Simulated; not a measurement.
# Ti2Zn2O8, r2SCAN: a self-consistent calculation at fixed positions

Program: an electronic-structure code (development build), plane waves with its own PAW datasets. The cell is a known structure type with other elements put in, at an estimated volume. It was generated, and needn't be a real material.

## Input

Lengths are in Å, energies in eV and positions fractional. Keys for the starting density, mixing and convergence are left out.

```yaml
crystal:
  lattice:
    - [4.677911, 0.0, 0.0]
    - [0.0, 5.713463, 0.0]
    - [-0.026466, 0.0, 4.874994]
  atoms:
    - { symbol: Ti, position: [0.0, 0.8119, 0.25] }
    - { symbol: Ti, position: [0.0, 0.1881, 0.75] }
    - { symbol: Zn, position: [0.5, 0.69182, 0.75] }
    - { symbol: Zn, position: [0.5, 0.30818, 0.25] }
    - { symbol: O, position: [0.2538, 0.6236, 0.4014] }
    - { symbol: O, position: [0.7462, 0.6236, 0.0986] }
    - { symbol: O, position: [0.7462, 0.3764, 0.5986] }
    - { symbol: O, position: [0.2538, 0.3764, 0.9014] }
    - { symbol: O, position: [0.7835, 0.895, 0.5603] }
    - { symbol: O, position: [0.2165, 0.895, 0.9397] }
    - { symbol: O, position: [0.2165, 0.105, 0.4397] }
    - { symbol: O, position: [0.7835, 0.105, 0.0603] }
kpoints:
  mp_grid: { grid: [4, 3, 4], shift: [0.5, 0.0, 0.5] }
magnetization:
  spin_polarized: false
scf:
  occupations: { method: cold, width: 0.0233 }
  lower_state_search: "off"
hamiltonian:
  pseudopotentials: { kind: paw }
  xc: r2scan
basis:
  ecutwfc: 500
```

## Result

- Free energy: -16208.2014 eV per cell, -1350.6835 eV per atom (its zero depends on the PAW datasets)
- Energy extrapolated to zero smearing: -16208.2016 eV per cell
- Valence electrons: 96
- k-points at the start of the run: 16
- Spin: not polarised

Electrons near each atom are the smooth valence density's integral over a sphere (radii in Å: Ti 1.40, Zn 1.40, O 0.95). The spheres may overlap, only waves up to 11 Å⁻¹ are summed, and the values aren't ionic charges.

| Atom | Electrons |
|---|---|
| Ti 1 | 12.66 |
| Ti 2 | 12.66 |
| Zn 3 | 11.46 |
| Zn 4 | 11.46 |
| O 5 | 5.65 |
| O 6 | 5.65 |
| O 7 | 5.65 |
| O 8 | 5.65 |
| O 9 | 5.64 |
| O 10 | 5.64 |
| O 11 | 5.64 |
| O 12 | 5.64 |

Long-wave Fourier components of the smooth valence density, as its integral over the cell times exp(-iG·r), in electrons:

| h k l | d, Å | Re | Im |
|---|---|---|---|
| 0 1 0 | 5.713 | 1.78 | 0.00 |
| 1 0 0 | 4.678 | 2.58 | 0.00 |
| 0 1 1 | 3.708 | 1.74 | 0.00 |
| 0 1 -1 | 3.708 | -1.74 | 0.00 |
| 1 1 0 | 3.619 | 16.2 | 0.00 |
| 1 -1 0 | 3.619 | 16.2 | 0.00 |
| 1 1 -1 | 2.912 | -27.5 | 0.00 |
| 1 -1 -1 | 2.912 | 27.5 | 0.00 |
| 1 1 1 | 2.900 | 26.9 | 0.00 |
| 1 -1 1 | 2.900 | -26.9 | 0.00 |
| 0 2 0 | 2.857 | -17.4 | 0.00 |
| 0 2 1 | 2.465 | 4.18 | 0.00 |
| 0 2 -1 | 2.465 | -4.18 | 0.00 |
| 1 2 0 | 2.438 | 3.26 | 0.00 |

This state isn't known to be the ground state.
